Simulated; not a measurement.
# Ni4W, BLYP +U with spin-orbit coupling: a self-consistent calculation at fixed positions

Program: an electronic-structure code (development build), plane waves with its own PAW datasets. The cell matches entry 1523560 of the Crystallography Open Database, at 0.992 times its volume per atom.

## Input

Lengths are in Å, energies in eV and positions fractional. Keys for the starting density, mixing and convergence are left out.

```yaml
crystal:
  lattice:
    - [0.0, 0.0, 3.543852]
    - [2.857623, -2.857623, 1.771926]
    - [2.857623, 2.857623, -1.771926]
  atoms:
    - { symbol: Ni, position: [0.4, 0.8, 0.6], spin: 2, spin_axis: [0.64759, 0.64759, -0.40155] }
    - { symbol: Ni, position: [0.2, 0.4, 0.8], spin: 2, spin_axis: [0.64759, 0.64759, -0.40155] }
    - { symbol: Ni, position: [0.6, 0.2, 0.4], spin: 2, spin_axis: [0.64759, 0.64759, -0.40155] }
    - { symbol: Ni, position: [0.8, 0.6, 0.2], spin: 2, spin_axis: [0.64759, 0.64759, -0.40155] }
    - { symbol: W, position: [0.0, 0.0, 0.0], spin: 1, spin_axis: [0.64759, 0.64759, -0.40155] }
kpoints:
  mp_grid: { grid: [6, 5, 5], shift: [0.0, 0.5, 0.5] }
magnetization:
  noncollinear: true
  spin_orbit: true
scf:
  occupations: { method: fermi_dirac }
hamiltonian:
  pseudopotentials: { kind: paw_fr }
  xc: blyp
  hubbard:
    projectors: all-electron-ortho-atomic
    sites:
      - { species: Ni, l: d, u_eff: 3.98 }
      - { species: W, l: d, u_eff: 2.16 }
basis:
  ecutwfc: 420
```

## Result

- Free energy: -33818.3336 eV per cell, -6763.6667 eV per atom (its zero depends on the PAW datasets)
- Energy extrapolated to zero smearing: -33818.2754 eV per cell
- Valence electrons: 86
- k-points at the start of the run: 76
- Spin: spinor wavefunctions, with every site's spin moment under 0.01 μB

Electrons near each atom are the smooth valence density's integral over a sphere (radii in Å: Ni 1.38, W 1.40). The spheres may overlap, only waves up to 11 Å⁻¹ are summed, and the values aren't ionic charges.

| Atom | Electrons |
|---|---|
| Ni 1 | 18.16 |
| Ni 2 | 18.16 |
| Ni 3 | 18.16 |
| Ni 4 | 18.16 |
| W 5 | 12.61 |

Eigenvalues of the Hubbard occupation matrices (spin and orbital together):

- Ni 1 3d: 0.87 0.87 0.88 0.88 0.90 0.90 0.91 0.91 0.93 0.93
- Ni 2 3d: 0.87 0.87 0.88 0.88 0.90 0.90 0.91 0.91 0.93 0.93
- Ni 3 3d: 0.87 0.87 0.88 0.88 0.90 0.90 0.91 0.91 0.93 0.93
- Ni 4 3d: 0.87 0.87 0.88 0.88 0.90 0.90 0.91 0.91 0.93 0.93
- W 5 5d: 0.40 0.40 0.42 0.42 0.49 0.49 0.59 0.59 0.59 0.59

Long-wave Fourier components of the smooth valence density, as its integral over the cell times exp(-iG·r), in electrons:

| h k l | d, Å | Re | Im |
|---|---|---|---|
| 0 0 1 | 4.041 | -5.78 | 0.00 |
| 0 1 0 | 4.041 | -5.78 | 0.00 |
| 1 0 0 | 3.012 | -6.43 | 0.00 |
| 1 0 -1 | 3.012 | -6.43 | 0.00 |
| 1 1 0 | 3.012 | -6.43 | 0.00 |
| 1 1 -1 | 3.012 | -6.43 | 0.00 |
| 0 1 1 | 2.858 | -6.55 | 0.00 |
| 0 1 -1 | 2.858 | -6.55 | 0.00 |
| 1 0 1 | 2.073 | 47.5 | 0.00 |
| 1 0 -2 | 2.073 | -6.66 | 0.00 |
| 1 1 1 | 2.073 | -6.65 | 0.00 |
| 1 1 -2 | 2.073 | 47.5 | 0.00 |
| 1 2 0 | 2.073 | 47.5 | 0.00 |
| 1 2 -1 | 2.073 | -6.66 | 0.00 |

This state isn't known to be the ground state.
